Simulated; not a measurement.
# P3Ag3Ca3, a composed functional: a self-consistent calculation at fixed positions

Program: an electronic-structure code (development build), plane waves with its own PAW datasets. The cell is a known structure type with other elements put in, then strained and with its atoms displaced. It was generated, and needn't be a real material.

## Input

Lengths are in Å, energies in eV and positions fractional. Keys for the starting density, mixing and convergence are left out.

```yaml
crystal:
  lattice:
    - [7.126144, -0.127674, 0.044621]
    - [-3.673641, 6.037459, -0.053344]
    - [0.026437, -0.021231, 4.217989]
  atoms:
    - { symbol: P, position: [0.319551, 0.646969, 0.005753] }
    - { symbol: P, position: [0.692347, 0.339799, 0.990683] }
    - { symbol: Ag, position: [0.2502, 0.977306, 0.985088] }
    - { symbol: Ag, position: [0.736348, 0.727548, 0.999642] }
    - { symbol: Ag, position: [0.981941, 0.242952, 0.970727] }
    - { symbol: Ca, position: [0.56256, 0.974446, 0.52262] }
    - { symbol: Ca, position: [0.421926, 0.422457, 0.499219] }
    - { symbol: Ca, position: [0.966404, 0.549665, 0.492578] }
    - { symbol: P, position: [0.974229, 0.009162, 0.450015] }
kpoints:
  mp_grid: { grid: [3, 3, 4], shift: [0.5, 0.5, 0.0] }
magnetization:
  spin_polarized: false
scf:
  occupations: { method: gaussian, width: 0.0256 }
  lower_state_search: "off"
hamiltonian:
  pseudopotentials: { kind: paw }
  xc:
    exchange: { pbe: { weight: 1.0, kappa: 1.109, mu: 0.161 } }
    correlation: pbe
basis:
  ecutwfc: 420
```

## Result

- Free energy: -30291.4160 eV per cell, -3365.7129 eV per atom (its zero depends on the PAW datasets)
- Energy extrapolated to zero smearing: -30291.4160 eV per cell
- Valence electrons: 102
- k-points at the start of the run: 19
- Spin: not polarised

Electrons near each atom are the smooth valence density's integral over a sphere (radii in Å: P 1.39, Ag 1.40, Ca 1.40). The spheres may overlap, only waves up to 11 Å⁻¹ are summed, and the values aren't ionic charges.

| Atom | Electrons |
|---|---|
| P 1 | 4.54 |
| P 2 | 4.60 |
| Ag 3 | 18.02 |
| Ag 4 | 18.14 |
| Ag 5 | 18.20 |
| Ca 6 | 8.55 |
| Ca 7 | 8.49 |
| Ca 8 | 8.57 |
| P 9 | 4.43 |

Long-wave Fourier components of the smooth valence density, as the integral over the cell of the density times exp(-iG·r), in electrons:

| h k l | d, Å | Re | Im |
|---|---|---|---|
| 1 -1 0 | 6.217 | 7.00 | 0.66 |
| 1 0 0 | 6.021 | 9.33 | 3.64 |
| 0 1 0 | 5.971 | 7.54 | 1.84 |
| 0 0 1 | 4.218 | 27.4 | 4.04 |
| 2 -1 0 | 3.561 | -16.3 | 17.7 |
| 1 -2 0 | 3.530 | -19.6 | -15.6 |
| 1 -1 1 | 3.516 | 9.09 | -2.99 |
| 1 -1 -1 | 3.465 | 12.1 | 0.32 |
| 1 0 1 | 3.463 | 13.9 | 1.20 |
| 0 1 -1 | 3.461 | 10.3 | 0.28 |
| 1 0 -1 | 3.446 | 12.7 | -0.19 |
| 0 1 1 | 3.429 | 15.1 | 3.94 |
| 1 1 0 | 3.422 | -11.2 | -22.9 |
| 2 -2 0 | 3.108 | -1.08 | 1.44 |

This state isn't known to be the ground state.
